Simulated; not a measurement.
# O4Zr2, a composed functional: a self-consistent calculation at fixed positions

Program: an electronic-structure code (development build), plane waves with its own PAW datasets. The cell matches entry 1525705 of the Crystallography Open Database, at 1.000 times its volume per atom.

## Input

Lengths are in Å, energies in eV and positions fractional. Keys for the starting density, mixing and convergence are left out.

```yaml
crystal:
  lattice:
    - [3.5781, 0.0, 0.0]
    - [0.0, 3.5781, 0.0]
    - [0.0, 0.0, 5.1623]
  atoms:
    - { symbol: O, position: [0.0, 0.5, 0.0484] }
    - { symbol: O, position: [0.0, 0.5, 0.5484] }
    - { symbol: O, position: [0.5, 0.0, 0.4516] }
    - { symbol: O, position: [0.5, 0.0, 0.9516] }
    - { symbol: Zr, position: [0.0, 0.0, 0.0] }
    - { symbol: Zr, position: [0.5, 0.5, 0.5] }
kpoints:
  mp_grid: { grid: [3, 3, 2], shift: [0, 0, 0] }
magnetization:
  spin_polarized: false
scf:
  occupations: { method: methfessel_paxton, width: 0.0301 }
hamiltonian:
  pseudopotentials: { kind: paw }
  xc:
    exchange: pbe
    correlation: pbe
    exx: { coeff: 0.269, omega: 0.325 }
basis:
  ecutwfc: 420
```

## Result

The hybrid ran on the mesh above. Its free energy and density were then corrected to a 5×5×4 mesh, by adding the change that a PBE run showed between the two meshes.

- Free energy: -10642.4855 eV per cell, -1773.7476 eV per atom (its zero depends on the PAW datasets)
- Valence electrons: 48
- k-points at the start of the run: 6
- Spin: not polarised

Electrons near each atom are the smooth valence density's integral over a sphere (radii in Å: O 0.95, Zr 1.40). The spheres may overlap, only waves up to 11 Å⁻¹ are summed, and the values aren't ionic charges.

| Atom | Electrons |
|---|---|
| O 1 | 6.08 |
| O 2 | 6.08 |
| O 3 | 6.08 |
| O 4 | 6.08 |
| Zr 5 | 11.98 |
| Zr 6 | 11.98 |

Long-wave Fourier components of the smooth valence density, as its integral over the cell times exp(-iG·r), in electrons:

| h k l | d, Å | Re | Im |
|---|---|---|---|
| 0 1 1 | 2.941 | 11.6 | 0.00 |
| 0 1 -1 | 2.941 | 11.6 | 0.00 |
| 1 0 1 | 2.941 | 11.6 | 0.00 |
| 1 0 -1 | 2.941 | 11.6 | 0.00 |
| 0 0 2 | 2.581 | 23.9 | 0.00 |
| 1 1 0 | 2.530 | -6.83 | 0.00 |
| 1 -1 0 | 2.530 | -6.83 | 0.00 |
| 0 1 2 | 2.093 | 0.00 | 7.61 |
| 0 1 -2 | 2.093 | 0.00 | -7.61 |
| 1 0 2 | 2.093 | 0.00 | -7.61 |
| 1 0 -2 | 2.093 | 0.00 | 7.61 |
| 1 1 2 | 1.807 | -3.52 | 0.00 |
| 1 1 -2 | 1.807 | -3.52 | 0.00 |
| 1 -1 2 | 1.807 | -3.52 | 0.00 |

This state isn't known to be the ground state.
